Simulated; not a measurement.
# Lu2Ni4, r2SCAN: a self-consistent calculation at fixed positions

Program: an electronic-structure code (development build), plane waves with its own PAW datasets. The cell is strained, with displaced atoms. It was generated, and needn't be a real material.

## Input

Lengths are in Å, energies in eV and positions fractional. Keys for the starting density, mixing and convergence are left out.

```yaml
crystal:
  lattice:
    - [0.015426, 3.549328, 3.553965]
    - [3.557859, 0.006357, 3.563034]
    - [3.549484, 3.550022, 0.014732]
  atoms:
    - { symbol: Lu, position: [0.010466, 0.985048, 0.001088] }
    - { symbol: Lu, position: [0.247319, 0.223837, 0.254459] }
    - { symbol: Ni, position: [0.627888, 0.613944, 0.631311] }
    - { symbol: Ni, position: [0.112833, 0.621042, 0.621315] }
    - { symbol: Ni, position: [0.609087, 0.610606, 0.149935] }
    - { symbol: Ni, position: [0.623116, 0.132603, 0.610232] }
kpoints:
  mp_grid: { grid: [5, 5, 5], shift: [0.0, 0.0, 0.5] }
magnetization:
  spin_polarized: false
scf:
  occupations: { method: fermi_dirac }
  lower_state_search: "off"
hamiltonian:
  pseudopotentials: { kind: paw }
  xc: r2scan
basis:
  ecutwfc: 500
```

## Result

- Free energy: -52871.2641 eV per cell, -8811.8773 eV per atom (its zero depends on the PAW datasets)
- Energy extrapolated to zero smearing: -52871.1963 eV per cell
- Valence electrons: 122
- k-points at the start of the run: 63
- Spin: not polarised

Electrons near each atom are the smooth valence density's integral over a sphere (radii in Å: Lu 1.40, Ni 1.38). The spheres may overlap, only waves up to 11 Å⁻¹ are summed, and the values aren't ionic charges.

| Atom | Electrons |
|---|---|
| Lu 1 | 22.95 |
| Lu 2 | 22.97 |
| Ni 3 | 17.82 |
| Ni 4 | 17.83 |
| Ni 5 | 17.83 |
| Ni 6 | 17.84 |

Long-wave Fourier components of the smooth valence density, as its integral over the cell times exp(-iG·r), in electrons:

| h k l | d, Å | Re | Im |
|---|---|---|---|
| 1 1 1 | 4.111 | -2.55 | -3.73 |
| 0 1 0 | 4.101 | -1.09 | 1.37 |
| 0 0 1 | 4.088 | -4.99 | -0.77 |
| 1 0 0 | 4.087 | -1.69 | 0.29 |
| 1 1 0 | 3.551 | 2.88 | -2.66 |
| 1 0 1 | 3.546 | 0.00 | -1.15 |
| 0 1 1 | 3.546 | 1.55 | -0.94 |
| 1 2 1 | 2.518 | 29.5 | 8.78 |
| 2 1 1 | 2.511 | 30.4 | 2.01 |
| 1 1 2 | 2.510 | 30.2 | 7.65 |
| 0 1 -1 | 2.507 | 30.6 | 4.53 |
| 1 -1 0 | 2.505 | 30.1 | -6.99 |
| 1 0 -1 | 2.501 | 30.8 | -4.73 |
| 2 2 1 | 2.146 | 34.2 | -27.0 |

This state isn't known to be the ground state.
